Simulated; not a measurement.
# Li2AgIn, r2SCAN0: a self-consistent calculation at fixed positions

Program: an electronic-structure code (development build), plane waves with its own PAW datasets. The cell matches entry 1509395 of the Crystallography Open Database, at 0.991 times its volume per atom.

## Input

Lengths are in Å, energies in eV and positions fractional. Keys for the starting density, mixing and convergence are left out.

```yaml
crystal:
  lattice:
    - [0.0, 3.276408, 3.276408]
    - [3.276408, 0.0, 3.276408]
    - [3.276408, 3.276408, 0.0]
  atoms:
    - { symbol: Li, position: [0.25, 0.25, 0.25] }
    - { symbol: Ag, position: [0.75, 0.75, 0.75] }
    - { symbol: In, position: [0.0, 0.0, 0.0] }
    - { symbol: Li, position: [0.5, 0.5, 0.5] }
kpoints:
  mp_grid: { grid: [3, 3, 3], shift: [0, 0, 0] }
magnetization:
  spin_polarized: false
scf:
  occupations: { method: fermi_dirac, width: 0.1392 }
hamiltonian:
  pseudopotentials: { kind: paw }
  xc: r2scan0
basis:
  ecutwfc: 500
```

## Result

The hybrid ran on the mesh above. Its free energy and density were then corrected to a 5×5×5 mesh, by adding the change that an r2SCAN run showed between the two meshes.

- Free energy: -13626.4309 eV per cell, -3406.6077 eV per atom (its zero depends on the PAW datasets)
- Valence electrons: 38
- k-points at the start of the run: 4
- Spin: not polarised

Electrons near each atom are the smooth valence density's integral over a sphere (radii in Å: Li 1.40, Ag 1.40, In 1.40). The spheres may overlap, only waves up to 11 Å⁻¹ are summed, and the values aren't ionic charges.

| Atom | Electrons |
|---|---|
| Li 1 | 2.69 |
| Ag 2 | 18.14 |
| In 3 | 11.50 |
| Li 4 | 2.66 |

Long-wave Fourier components of the smooth valence density, as its integral over the cell times exp(-iG·r), in electrons:

| h k l | d, Å | Re | Im |
|---|---|---|---|
| 0 0 1 | 3.783 | 6.92 | 12.5 |
| 0 1 0 | 3.783 | 6.92 | 12.5 |
| 1 0 0 | 3.783 | 6.92 | 12.5 |
| 1 1 1 | 3.783 | 6.92 | -12.5 |
| 0 1 1 | 3.276 | -5.29 | 0.00 |
| 1 0 1 | 3.276 | -5.29 | 0.00 |
| 1 1 0 | 3.276 | -5.29 | 0.00 |
| 0 1 -1 | 2.317 | 18.9 | 0.00 |
| 1 0 -1 | 2.317 | 18.9 | 0.00 |
| 1 1 2 | 2.317 | 18.9 | 0.00 |
| 1 2 1 | 2.317 | 18.9 | 0.00 |
| 1 -1 0 | 2.317 | 18.9 | 0.00 |
| 2 1 1 | 2.317 | 18.9 | 0.00 |
| 0 1 2 | 1.976 | 3.18 | -6.72 |

This state isn't known to be the ground state.
